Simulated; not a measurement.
# O8Mg2Na4Ge2, r2SCAN: a self-consistent calculation at fixed positions

Program: an electronic-structure code (development build), plane waves with its own PAW datasets. The cell is a known structure type with other elements put in, then strained and with its atoms displaced. It was generated, and needn't be a real material.

## Input

Lengths are in Å, energies in eV and positions fractional. Keys for the starting density, mixing and convergence are left out.

```yaml
crystal:
  lattice:
    - [7.21263, -0.009169, -0.014509]
    - [-0.007168, 5.778883, 0.124043]
    - [-0.008052, 0.118972, 5.500797]
  atoms:
    - { symbol: O, position: [0.717285, 0.587554, 0.436456] }
    - { symbol: O, position: [0.215722, 0.402289, 0.931556] }
    - { symbol: O, position: [0.285381, 0.709169, 0.308675] }
    - { symbol: O, position: [0.772658, 0.269723, 0.824684] }
    - { symbol: Mg, position: [0.000596, 0.176816, 0.001721] }
    - { symbol: Mg, position: [0.496448, 0.795888, 0.518492] }
    - { symbol: O, position: [0.952279, 0.20679, 0.376648] }
    - { symbol: O, position: [0.431802, 0.80063, 0.850645] }
    - { symbol: O, position: [0.555498, 0.153605, 0.421385] }
    - { symbol: O, position: [0.048941, 0.85326, 0.927767] }
    - { symbol: Na, position: [0.48344, 0.184895, 0.99625] }
    - { symbol: Na, position: [0.997945, 0.807198, 0.480771] }
    - { symbol: Na, position: [0.750522, 0.687098, 0.978977] }
    - { symbol: Na, position: [0.245853, 0.306356, 0.47919] }
    - { symbol: Ge, position: [0.238376, 0.704178, 0.985274] }
    - { symbol: Ge, position: [0.755195, 0.325957, 0.503519] }
kpoints:
  mp_grid: { grid: [3, 3, 4], shift: [0.0, 0.5, 0.0] }
magnetization:
  spin_polarized: false
scf:
  occupations: { method: fermi_dirac, width: 0.0114 }
  lower_state_search: "off"
hamiltonian:
  pseudopotentials: { kind: paw }
  xc: r2scan
basis:
  ecutwfc: 500
```

## Result

- Free energy: -22974.3078 eV per cell, -1435.8942 eV per atom (its zero depends on the PAW datasets)
- Energy extrapolated to zero smearing: -22974.3078 eV per cell
- Valence electrons: 132
- k-points at the start of the run: 19
- Spin: not polarised

Electrons near each atom are the smooth valence density's integral over a sphere (radii in Å: O 0.95, Mg 1.40, Na 1.40, Ge 1.40). The spheres may overlap, only waves up to 11 Å⁻¹ are summed, and the values aren't ionic charges.

| Atom | Electrons |
|---|---|
| O 1 | 5.96 |
| O 2 | 5.75 |
| O 3 | 5.76 |
| O 4 | 5.77 |
| Mg 5 | 9.54 |
| Mg 6 | 9.60 |
| O 7 | 5.79 |
| O 8 | 5.89 |
| O 9 | 5.72 |
| O 10 | 5.90 |
| Na 11 | 8.36 |
| Na 12 | 8.32 |
| Na 13 | 8.24 |
| Na 14 | 8.32 |
| Ge 15 | 15.51 |
| Ge 16 | 15.58 |

Long-wave Fourier components of the smooth valence density, as the integral over the cell of the density times exp(-iG·r), in electrons:

| h k l | d, Å | Re | Im |
|---|---|---|---|
| 1 0 0 | 7.213 | 1.51 | -1.37 |
| 0 1 0 | 5.775 | -4.23 | 0.58 |
| 0 0 1 | 5.497 | -0.13 | 1.79 |
| 1 -1 0 | 4.513 | -16.7 | 3.14 |
| 1 1 0 | 4.503 | 18.1 | -7.64 |
| 1 0 -1 | 4.379 | 8.94 | -16.8 |
| 1 0 1 | 4.365 | 4.69 | -21.2 |
| 0 1 1 | 4.070 | 1.63 | 10.6 |
| 0 1 -1 | 3.899 | 5.90 | 9.35 |
| 2 0 0 | 3.606 | -8.53 | 0.80 |
| 1 -1 -1 | 3.551 | 2.12 | 6.99 |
| 1 1 1 | 3.538 | 4.08 | 8.98 |
| 1 1 -1 | 3.431 | -0.15 | 8.57 |
| 1 -1 1 | 3.429 | 0.49 | 1.65 |

This state isn't known to be the ground state.
